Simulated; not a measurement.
# W2F10Eu2, r2SCAN: a self-consistent calculation at fixed positions

Program: an electronic-structure code (development build), plane waves with its own PAW datasets. The cell is a known structure type with other elements put in, at an estimated volume. It was generated, and needn't be a real material.

## Input

Lengths are in Å, energies in eV and positions fractional. Keys for the starting density, mixing and convergence are left out.

```yaml
crystal:
  lattice:
    - [2.987101, 3.401598, 3.58255]
    - [2.987101, -3.401598, 3.58255]
    - [3.365535, 0.0, -7.165101]
  atoms:
    - { symbol: W, position: [0.0, 0.0, 0.0] }
    - { symbol: W, position: [0.0, 0.0, 0.5] }
    - { symbol: F, position: [0.9096, 0.0904, 0.75] }
    - { symbol: F, position: [0.0904, 0.9096, 0.25] }
    - { symbol: F, position: [0.7118, 0.3104, 0.4691] }
    - { symbol: F, position: [0.6896, 0.2882, 0.0309] }
    - { symbol: F, position: [0.2882, 0.6896, 0.5309] }
    - { symbol: F, position: [0.3104, 0.7118, 0.9691] }
    - { symbol: F, position: [0.7505, 0.7917, 0.3818] }
    - { symbol: F, position: [0.2083, 0.2495, 0.1182] }
    - { symbol: F, position: [0.2495, 0.2083, 0.6182] }
    - { symbol: F, position: [0.7917, 0.7505, 0.8818] }
    - { symbol: Eu, position: [0.5418, 0.4582, 0.75] }
    - { symbol: Eu, position: [0.4582, 0.5418, 0.25] }
kpoints:
  mp_grid: { grid: [4, 4, 3], shift: [0.0, 0.0, 0.0] }
magnetization:
  spin_polarized: false
scf:
  occupations: { method: methfessel_paxton, width: 0.0254 }
hamiltonian:
  pseudopotentials: { kind: paw }
  xc: r2scan
basis:
  ecutwfc: 500
```

## Result

- Free energy: -46446.6527 eV per cell, -3317.6181 eV per atom (its zero depends on the PAW datasets)
- Energy extrapolated to zero smearing: -46446.6529 eV per cell
- Valence electrons: 132
- k-points at the start of the run: 17
- Spin: not polarised

Electrons near each atom are the smooth valence density's integral over a sphere (radii in Å: W 1.40, F 0.96, Eu 1.40). The spheres may overlap, only waves up to 11 Å⁻¹ are summed, and the values aren't ionic charges.

| Atom | Electrons |
|---|---|
| W 1 | 12.87 |
| W 2 | 12.87 |
| F 3 | 6.80 |
| F 4 | 6.80 |
| F 5 | 6.78 |
| F 6 | 6.78 |
| F 7 | 6.78 |
| F 8 | 6.78 |
| F 9 | 6.80 |
| F 10 | 6.80 |
| F 11 | 6.80 |
| F 12 | 6.80 |
| Eu 13 | 14.78 |
| Eu 14 | 14.78 |

Long-wave Fourier components of the smooth valence density, as its integral over the cell times exp(-iG·r), in electrons:

| h k l | d, Å | Re | Im |
|---|---|---|---|
| 0 1 0 | 5.300 | 2.26 | 0.00 |
| 1 0 0 | 5.300 | 2.26 | 0.00 |
| 0 1 -1 | 4.934 | -9.40 | 0.00 |
| 1 0 -1 | 4.934 | 9.40 | 0.00 |
| 1 1 0 | 4.227 | 57.2 | 0.00 |
| 0 1 1 | 3.808 | 7.07 | 0.00 |
| 1 0 1 | 3.808 | -7.07 | 0.00 |
| 0 0 2 | 3.587 | 7.14 | 0.00 |
| 1 1 -2 | 3.583 | 7.86 | 0.00 |
| 1 0 -2 | 3.421 | 44.2 | 0.00 |
| 0 1 -2 | 3.421 | 44.2 | 0.00 |
| 1 -1 0 | 3.402 | 43.6 | 0.00 |
| 1 -1 -1 | 3.074 | -1.42 | 0.00 |
| 1 -1 1 | 3.074 | 1.42 | 0.00 |

This state isn't known to be the ground state.
